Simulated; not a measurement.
# O4Al2Rb2, r2SCAN: a self-consistent calculation at fixed positions

Program: an electronic-structure code (development build), plane waves with its own PAW datasets. The cell matches entry 1541490 of the Crystallography Open Database, at 0.995 times its volume per atom.

## Input

Lengths are in Å, energies in eV and positions fractional. Keys for the starting density, mixing and convergence are left out.

```yaml
crystal:
  lattice:
    - [0.0, 3.948274, 3.948274]
    - [3.948274, 0.0, 3.948274]
    - [3.948274, 3.948274, 0.0]
  atoms:
    - { symbol: O, position: [0.125, 0.125, 0.125] }
    - { symbol: O, position: [0.625, 0.125, 0.125] }
    - { symbol: O, position: [0.125, 0.125, 0.625] }
    - { symbol: O, position: [0.125, 0.625, 0.125] }
    - { symbol: Al, position: [0.0, 0.0, 0.0] }
    - { symbol: Al, position: [0.25, 0.25, 0.25] }
    - { symbol: Rb, position: [0.5, 0.5, 0.5] }
    - { symbol: Rb, position: [0.75, 0.75, 0.75] }
kpoints:
  mp_grid: { grid: [4, 4, 4], shift: [0.0, 0.0, 0.0] }
magnetization:
  spin_polarized: false
scf:
  occupations: { method: tetrahedron }
  lower_state_search: "off"
hamiltonian:
  pseudopotentials: { kind: paw }
  xc: r2scan
basis:
  ecutwfc: 500
```

## Result

- Free energy: -9922.7718 eV per cell, -1240.3465 eV per atom (its zero depends on the PAW datasets)
- Valence electrons: 48
- k-points at the start of the run: 8
- Spin: not polarised

Electrons near each atom are the smooth valence density's integral over a sphere (radii in Å: O 0.95, Al 1.40, Rb 1.40). The spheres may overlap, only waves up to 11 Å⁻¹ are summed, and the values aren't ionic charges.

| Atom | Electrons |
|---|---|
| O 1 | 5.89 |
| O 2 | 5.89 |
| O 3 | 5.89 |
| O 4 | 5.89 |
| Al 5 | 5.16 |
| Al 6 | 5.16 |
| Rb 7 | 7.47 |
| Rb 8 | 7.47 |

Long-wave Fourier components of the smooth valence density, as its integral over the cell times exp(-iG·r), in electrons:

| h k l | d, Å | Re | Im |
|---|---|---|---|
| 1 1 1 | 4.559 | 3.05 | 3.05 |
| 0 1 0 | 4.559 | 3.05 | -3.05 |
| 1 0 0 | 4.559 | 3.05 | -3.05 |
| 0 0 1 | 4.559 | 3.05 | -3.05 |
| 0 1 -1 | 2.792 | 8.08 | 0.00 |
| 1 0 -1 | 2.792 | 8.08 | 0.00 |
| 1 1 2 | 2.792 | 8.08 | 0.00 |
| 1 2 1 | 2.792 | 8.08 | 0.00 |
| 1 -1 0 | 2.792 | 8.08 | 0.00 |
| 2 1 1 | 2.792 | 8.08 | 0.00 |
| 0 1 2 | 2.381 | -8.20 | -8.20 |
| 0 2 1 | 2.381 | -8.20 | -8.20 |
| 1 0 2 | 2.381 | -8.20 | -8.20 |
| 1 2 0 | 2.381 | -8.20 | -8.20 |

This state isn't known to be the ground state.
